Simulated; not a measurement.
# EuI2, a composed functional: a self-consistent calculation at fixed positions

Program: an electronic-structure code (development build), plane waves with its own PAW datasets. The cell is a known structure type with other elements put in, at an estimated volume. It was generated, and needn't be a real material.

## Input

Lengths are in Å, energies in eV and positions fractional. Keys for the starting density, mixing and convergence are left out.

```yaml
crystal:
  lattice:
    - [4.54116801, 0.0, 0.0]
    - [-2.2705845, 3.93276912, 0.0]
    - [-2.2705845, 1.31091941, 6.95475368]
  atoms:
    - { symbol: Eu, position: [0.0, 0.0, 0.0] }
    - { symbol: I, position: [0.245, 0.755, 0.735] }
    - { symbol: I, position: [0.755, 0.245, 0.265] }
kpoints:
  mp_grid: { grid: [5, 5, 3], shift: [0.0, 0.0, 0.0] }
magnetization:
  spin_polarized: false
scf:
  occupations: { method: fermi_dirac }
  lower_state_search: "off"
hamiltonian:
  pseudopotentials: { kind: paw }
  xc: { exchange: slater, correlation: pbe }
basis:
  ecutwfc: 420
```

## Result

- Free energy: -23080.9980 eV per cell, -7693.6660 eV per atom (its zero depends on the PAW datasets)
- Energy extrapolated to zero smearing: -23080.5262 eV per cell
- Valence electrons: 51
- k-points at the start of the run: 24
- Spin: not polarised

Electrons near each atom are the smooth valence density's integral over a sphere (radii in Å: Eu 1.40, I 1.40). The spheres may overlap, only waves up to 11 Å⁻¹ are summed, and the values aren't ionic charges.

| Atom | Electrons |
|---|---|
| Eu 1 | 14.72 |
| I 2 | 15.07 |
| I 3 | 15.07 |

Long-wave Fourier components of the smooth valence density, as its integral over the cell times exp(-iG·r), in electrons:

| h k l | d, Å | Re | Im |
|---|---|---|---|
| 0 0 1 | 6.955 | 12.0 | 0.00 |
| 1 0 0 | 3.865 | 12.3 | 0.00 |
| 1 -1 -1 | 3.865 | 12.3 | 0.00 |
| 0 1 0 | 3.865 | 12.3 | 0.00 |
| 1 0 -1 | 3.680 | -12.2 | 0.00 |
| 1 -1 0 | 3.680 | -12.2 | 0.00 |
| 0 1 1 | 3.680 | -12.2 | 0.00 |
| 0 0 2 | 3.477 | -11.4 | 0.00 |
| 1 -1 -2 | 3.140 | 30.9 | 0.00 |
| 0 1 -1 | 3.140 | 30.9 | 0.00 |
| 1 0 1 | 3.140 | 30.9 | 0.00 |
| 0 1 2 | 2.862 | 12.2 | 0.00 |
| 1 0 -2 | 2.862 | 12.2 | 0.00 |
| 1 -1 1 | 2.862 | 12.2 | 0.00 |

This state isn't known to be the ground state.
